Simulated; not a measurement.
# Mo4O12, PBE: a self-consistent calculation at fixed positions

Program: an electronic-structure code (development build), plane waves with its own PAW datasets. The cell matches entry 1011073 of the Crystallography Open Database, at 0.988 times its volume per atom.

## Input

Lengths are in Å, energies in eV and positions fractional. Keys for the starting density, mixing and convergence are left out.

```yaml
crystal:
  lattice:
    - [3.93770357, 0.0, 0.0]
    - [0.0, 13.76802021, 0.0]
    - [0.0, 0.0, 3.67877516]
  atoms:
    - { symbol: Mo, position: [0.088, 0.101, 0.25], spin: 2.0 }
    - { symbol: Mo, position: [0.912, 0.899, 0.75], spin: 2.0 }
    - { symbol: Mo, position: [0.588, 0.399, 0.75], spin: 2.0 }
    - { symbol: Mo, position: [0.412, 0.601, 0.25], spin: 2.0 }
    - { symbol: O, position: [0.088, 0.25, 0.25], spin: 0.0 }
    - { symbol: O, position: [0.912, 0.75, 0.75], spin: 0.0 }
    - { symbol: O, position: [0.588, 0.25, 0.75], spin: 0.0 }
    - { symbol: O, position: [0.412, 0.75, 0.25], spin: 0.0 }
    - { symbol: O, position: [0.588, 0.088, 0.25], spin: 0.0 }
    - { symbol: O, position: [0.412, 0.912, 0.75], spin: 0.0 }
    - { symbol: O, position: [0.088, 0.412, 0.75], spin: 0.0 }
    - { symbol: O, position: [0.912, 0.588, 0.25], spin: 0.0 }
    - { symbol: O, position: [0.088, 0.93, 0.25], spin: 0.0 }
    - { symbol: O, position: [0.912, 0.07, 0.75], spin: 0.0 }
    - { symbol: O, position: [0.588, 0.57, 0.75], spin: 0.0 }
    - { symbol: O, position: [0.412, 0.43, 0.25], spin: 0.0 }
kpoints:
  mp_grid: { grid: [5, 2, 5], shift: [0.5, 0.0, 0.0] }
magnetization:
  spin_polarized: true
scf:
  occupations: { method: fermi_dirac }
hamiltonian:
  pseudopotentials: { kind: paw }
  xc: pbe
basis:
  ecutwfc: 420
```

## Result

- Free energy: -26621.4975 eV per cell, -1663.8436 eV per atom (its zero depends on the PAW datasets)
- Energy extrapolated to zero smearing: -26621.4568 eV per cell
- Valence electrons: 128
- k-points at the start of the run: 18
- Spin: collinear, with every site's spin moment under 0.01 μB

Electrons near each atom are the smooth valence density's integral over a sphere (radii in Å: Mo 1.40, O 0.95). The spheres may overlap, only waves up to 11 Å⁻¹ are summed, and the values aren't ionic charges.

| Atom | Electrons |
|---|---|
| Mo 1 | 12.81 |
| Mo 2 | 12.81 |
| Mo 3 | 12.81 |
| Mo 4 | 12.81 |
| O 5 | 5.34 |
| O 6 | 5.34 |
| O 7 | 5.34 |
| O 8 | 5.34 |
| O 9 | 5.64 |
| O 10 | 5.64 |
| O 11 | 5.64 |
| O 12 | 5.64 |
| O 13 | 5.67 |
| O 14 | 5.67 |
| O 15 | 5.67 |
| O 16 | 5.67 |

Long-wave Fourier components of the smooth valence density, as its integral over the cell times exp(-iG·r), in electrons:

| h k l | d, Å | Re | Im |
|---|---|---|---|
| 0 2 0 | 6.884 | 16.0 | 0.00 |
| 1 1 0 | 3.786 | 25.6 | 0.00 |
| 1 -1 0 | 3.786 | 25.6 | 0.00 |
| 0 4 0 | 3.442 | -23.6 | 0.00 |
| 1 2 0 | 3.418 | -0.12 | 0.00 |
| 1 -2 0 | 3.418 | 0.12 | 0.00 |
| 0 2 1 | 3.244 | -33.1 | 0.00 |
| 0 2 -1 | 3.244 | 33.1 | 0.00 |
| 1 3 0 | 2.988 | -3.32 | 0.00 |
| 1 -3 0 | 2.988 | -3.32 | 0.00 |
| 1 0 1 | 2.688 | -22.5 | 0.00 |
| 1 0 -1 | 2.688 | 22.5 | 0.00 |
| 1 1 1 | 2.638 | -13.6 | 0.00 |
| 1 1 -1 | 2.638 | 13.6 | 0.00 |

This state isn't known to be the ground state.
